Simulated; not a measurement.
# Cl6Ir2, LDA with spin-orbit coupling: a self-consistent calculation at fixed positions

Program: an electronic-structure code (development build), plane waves with its own PAW datasets. The cell is a known structure type with other elements put in, then strained and with its atoms displaced. It was generated, and needn't be a real material.

## Input

Lengths are in Å, energies in eV and positions fractional. Keys for the starting density, mixing and convergence are left out.

```yaml
crystal:
  lattice:
    - [6.029496, -0.00054, -0.013584]
    - [3.015218, -5.272515, -0.014161]
    - [1.958361, -0.008234, -5.785898]
  atoms:
    - { symbol: Cl, position: [0.458341, 0.65436, 0.138548] }
    - { symbol: Cl, position: [0.942189, 0.59717, 0.798709] }
    - { symbol: Cl, position: [0.555747, 0.390528, 0.786026] }
    - { symbol: Cl, position: [0.071713, 0.331178, 0.249852] }
    - { symbol: Ir, position: [0.187449, 0.652175, 0.970642] }
    - { symbol: Ir, position: [0.788074, 0.355993, 0.032002] }
    - { symbol: Cl, position: [0.244733, 0.029495, 0.812775] }
    - { symbol: Cl, position: [0.77914, 0.956649, 0.247103] }
kpoints:
  mp_grid: { grid: [4, 4, 3], shift: [0.0, 0.0, 0.5] }
magnetization:
  noncollinear: true
  spin_orbit: true
scf:
  occupations: { method: cold, width: 0.0347 }
hamiltonian:
  pseudopotentials: { kind: paw_fr }
  xc: lda
basis:
  ecutwfc: 420
```

## Result

- Free energy: -29652.1447 eV per cell, -3706.5181 eV per atom (its zero depends on the PAW datasets)
- Energy extrapolated to zero smearing: -29652.1447 eV per cell
- Valence electrons: 76
- k-points at the start of the run: 26
- Spin: spinor wavefunctions, with every site's spin moment under 0.01 μB

Electrons near each atom are the smooth valence density's integral over a sphere (radii in Å: Cl 1.28, Ir 1.40). The spheres may overlap, only waves up to 11 Å⁻¹ are summed, and the values aren't ionic charges.

| Atom | Electrons |
|---|---|
| Cl 1 | 7.09 |
| Cl 2 | 6.47 |
| Cl 3 | 6.63 |
| Cl 4 | 6.15 |
| Ir 5 | 16.46 |
| Ir 6 | 16.70 |
| Cl 7 | 6.17 |
| Cl 8 | 6.15 |

Long-wave Fourier components of the smooth valence density, as its integral over the cell times exp(-iG·r), in electrons:

| h k l | d, Å | Re | Im |
|---|---|---|---|
| 0 0 1 | 5.782 | 37.3 | 0.20 |
| 0 1 0 | 5.272 | -20.4 | 0.34 |
| 1 0 0 | 5.021 | 9.28 | 0.59 |
| 1 1 0 | 5.017 | 13.9 | -2.67 |
| 1 1 1 | 4.473 | 13.9 | -1.79 |
| 1 0 1 | 4.467 | 13.0 | -2.61 |
| 0 1 1 | 3.901 | -18.4 | -0.20 |
| 0 1 -1 | 3.890 | -13.4 | 5.46 |
| 1 0 -1 | 3.351 | -1.97 | 0.17 |
| 1 1 -1 | 3.346 | 15.8 | -2.25 |
| 1 -1 0 | 2.994 | -15.6 | -1.30 |
| 1 2 0 | 2.992 | -21.6 | 0.87 |
| 2 1 1 | 2.967 | 15.2 | 2.73 |
| 0 0 2 | 2.891 | 2.81 | 2.02 |

This state isn't known to be the ground state.
